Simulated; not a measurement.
# Si2GaCo2, PBE with spin-orbit coupling: a self-consistent calculation at fixed positions

Program: an electronic-structure code (development build), plane waves with its own PAW datasets. The cell is a known structure type with other elements put in, at an estimated volume. It was generated, and needn't be a real material.

## Input

Lengths are in Å, energies in eV and positions fractional. Keys for the starting density, mixing and convergence are left out.

```yaml
crystal:
  lattice:
    - [0.0, 3.705172, 0.0]
    - [3.705172, 0.0, 0.0]
    - [1.852586, 1.852586, -4.787459]
  atoms:
    - { symbol: Si, position: [0.375, 0.375, 0.25] }
    - { symbol: Si, position: [0.625, 0.625, 0.75] }
    - { symbol: Ga, position: [0.0, 0.0, 0.0] }
    - { symbol: Co, position: [0.75, 0.25, 0.5] }
    - { symbol: Co, position: [0.25, 0.75, 0.5] }
kpoints:
  mp_grid: { grid: [5, 5, 4], shift: [0.5, 0.5, 0.0] }
magnetization:
  noncollinear: true
  spin_orbit: true
scf:
  occupations: { method: fermi_dirac }
hamiltonian:
  pseudopotentials: { kind: paw_fr }
  xc: pbe
basis:
  ecutwfc: 420
```

## Result

- Free energy: -15307.9792 eV per cell, -3061.5958 eV per atom (its zero depends on the PAW datasets)
- Energy extrapolated to zero smearing: -15307.9286 eV per cell
- Valence electrons: 55
- k-points at the start of the run: 33
- Spin: spinor wavefunctions, with every site's spin moment under 0.01 μB

Electrons near each atom are the smooth valence density's integral over a sphere (radii in Å: Si 1.40, Ga 1.40, Co 1.39). The spheres may overlap, only waves up to 11 Å⁻¹ are summed, and the values aren't ionic charges.

| Atom | Electrons |
|---|---|
| Si 1 | 4.06 |
| Si 2 | 4.06 |
| Ga 3 | 11.88 |
| Co 4 | 17.44 |
| Co 5 | 17.44 |

Long-wave Fourier components of the smooth valence density, as its integral over the cell times exp(-iG·r), in electrons:

| h k l | d, Å | Re | Im |
|---|---|---|---|
| 0 0 1 | 4.787 | -19.0 | 0.00 |
| 0 1 0 | 3.455 | 7.54 | 0.00 |
| 0 1 1 | 3.455 | 7.54 | 0.00 |
| 1 0 0 | 3.455 | 7.54 | 0.00 |
| 1 0 1 | 3.455 | 7.54 | 0.00 |
| 1 1 1 | 2.620 | -13.7 | 0.00 |
| 1 -1 0 | 2.620 | -13.7 | 0.00 |
| 0 1 2 | 2.418 | 8.62 | 0.00 |
| 0 1 -1 | 2.418 | 8.62 | 0.00 |
| 1 0 2 | 2.418 | 8.62 | 0.00 |
| 1 0 -1 | 2.418 | 8.62 | 0.00 |
| 0 0 2 | 2.394 | 29.1 | 0.00 |
| 1 1 0 | 2.298 | 29.0 | 0.00 |
| 1 -1 1 | 2.298 | 29.0 | 0.00 |

This state isn't known to be the ground state.
